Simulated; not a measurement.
# VF3K, LDA with spin-orbit coupling: a self-consistent calculation at fixed positions

Program: an electronic-structure code (development build), plane waves with its own PAW datasets. The cell is strained, with displaced atoms. It was generated, and needn't be a real material.

## Input

Lengths are in Å, energies in eV and positions fractional. Keys for the starting density, mixing and convergence are left out.

```yaml
crystal:
  lattice:
    - [4.075523, 0.037874, 0.10527]
    - [0.037874, 4.162541, -0.06511]
    - [0.10527, -0.06511, 3.960134]
  atoms:
    - { symbol: V, position: [0.539646, 0.475977, 0.501671], spin: 2, spin_axis: [0.02657, -0.01643, 0.99951] }
    - { symbol: F, position: [0.491507, 0.521601, 0.95356] }
    - { symbol: F, position: [0.985554, 0.505639, 0.490665] }
    - { symbol: F, position: [0.487866, 0.006324, 0.483036] }
    - { symbol: K, position: [0.042622, 0.984332, 0.002612] }
kpoints:
  mp_grid: { grid: [5, 4, 5], shift: [0.0, 0.5, 0.0] }
magnetization:
  noncollinear: true
  spin_orbit: true
scf:
  occupations: { method: fermi_dirac }
hamiltonian:
  pseudopotentials: { kind: paw_fr }
  xc: lda
basis:
  ecutwfc: 420
```

## Result

- Free energy: -6741.8356 eV per cell, -1348.3671 eV per atom (its zero depends on the PAW datasets)
- Energy extrapolated to zero smearing: -6741.8271 eV per cell
- Valence electrons: 43
- k-points at the start of the run: 100
- Spin: spinor wavefunctions
- Total spin moment of the cell: about (0.1, -0.1, 3.0) μB

Electrons near each atom are the smooth valence density's integral over a sphere (radii in Å: V 1.40, F 0.96, K 1.40). The spheres may overlap, only waves up to 11 Å⁻¹ are summed, and the values aren't ionic charges. The spin moments are the program's own, under a smooth weight round each atom that overlaps its neighbours', so an atom can show some of a neighbour's spin and they needn't add up to the total.

| Atom | Electrons | Spin moment (x, y, z), μB |
|---|---|---|
| V 1 | 13.10 | 0.06, -0.04, 2.34 |
| F 2 | 6.77 | 0.01, -0.01, 0.35 |
| F 3 | 6.75 | 0.01, -0.01, 0.32 |
| F 4 | 6.71 | 0.01, 0.00, 0.23 |
| K 5 | 7.85 | 0.00, 0.00, 0.01 |

Long-wave Fourier components of the smooth valence density, as its integral over the cell times exp(-iG·r), in electrons:

| h k l | d, Å | Re | Im |
|---|---|---|---|
| 0 1 0 | 4.160 | -9.72 | -0.07 |
| 1 0 0 | 4.071 | -9.74 | 0.53 |
| 0 0 1 | 3.954 | -9.97 | 0.74 |
| 1 1 0 | 2.939 | 7.71 | -2.60 |
| 1 0 1 | 2.914 | 7.57 | -5.17 |
| 0 1 -1 | 2.914 | 8.12 | 4.44 |
| 1 -1 0 | 2.881 | 6.65 | -5.24 |
| 0 1 1 | 2.820 | 7.49 | 0.47 |
| 1 0 -1 | 2.764 | 7.13 | -2.14 |
| 1 -1 1 | 2.398 | 10.6 | 5.51 |
| 1 1 1 | 2.376 | 10.7 | 2.25 |
| 1 1 -1 | 2.342 | 10.4 | -2.01 |
| 1 -1 -1 | 2.265 | 10.7 | 1.23 |
| 0 2 0 | 2.080 | 21.2 | 0.69 |

This state isn't known to be the ground state.
